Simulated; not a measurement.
# LaS, a composed functional: a self-consistent calculation at fixed positions

Program: an electronic-structure code (development build), plane waves with its own PAW datasets. The cell is a known structure type with other elements put in, then strained and with its atoms displaced. It was generated, and needn't be a real material.

## Input

Lengths are in Å, energies in eV and positions fractional. Keys for the starting density, mixing and convergence are left out.

```yaml
crystal:
  lattice:
    - [-0.003667, 2.964854, 3.095369]
    - [2.860517, 0.015496, 3.076205]
    - [2.745545, 2.830719, 0.130468]
  atoms:
    - { symbol: La, position: [0.499515, 0.502921, 0.459574] }
    - { symbol: S, position: [0.031716, 0.003539, 0.980457] }
kpoints:
  mp_grid: { grid: [3, 3, 3], shift: [0, 0, 0] }
magnetization:
  spin_polarized: false
scf:
  occupations: { method: fermi_dirac }
hamiltonian:
  pseudopotentials: { kind: paw }
  xc: { exchange: pbe, correlation: pbe, exx: { coeff: 0.393 } }
basis:
  ecutwfc: 420
```

## Result

The hybrid ran on the mesh above. Its free energy and density were then corrected to a 5×5×6 mesh, by adding the change that a PBE run showed between the two meshes.

- Free energy: -7163.0543 eV per cell, -3581.5272 eV per atom (its zero depends on the PAW datasets)
- Valence electrons: 17
- k-points at the start of the run: 14
- Spin: not polarised

Electrons near each atom are the smooth valence density's integral over a sphere (radii in Å: La 1.40, S 1.32). The spheres may overlap, only waves up to 11 Å⁻¹ are summed, and the values aren't ionic charges.

| Atom | Electrons |
|---|---|
| La 1 | 8.22 |
| S 2 | 5.53 |

Long-wave Fourier components of the smooth valence density, as its integral over the cell times exp(-iG·r), in electrons:

| h k l | d, Å | Re | Im |
|---|---|---|---|
| 1 0 0 | 3.408 | -1.64 | -0.67 |
| 1 1 1 | 3.396 | -1.44 | -1.47 |
| 0 1 0 | 3.384 | -1.56 | 0.02 |
| 0 0 1 | 3.205 | -1.33 | -0.75 |
| 1 1 0 | 3.016 | 6.67 | -0.66 |
| 1 0 1 | 2.885 | 6.04 | 0.74 |
| 0 1 1 | 2.801 | 5.68 | 1.04 |
| 2 1 1 | 2.141 | 2.76 | 0.09 |
| 1 2 1 | 2.095 | 2.58 | 0.23 |
| 1 -1 0 | 2.055 | 2.39 | -0.13 |
| 0 1 -1 | 2.033 | 2.27 | -0.51 |
| 1 0 -1 | 2.013 | 2.15 | -0.61 |
| 1 1 2 | 1.968 | 1.86 | 0.60 |
| 2 2 1 | 1.838 | -0.53 | -0.36 |

This state isn't known to be the ground state.
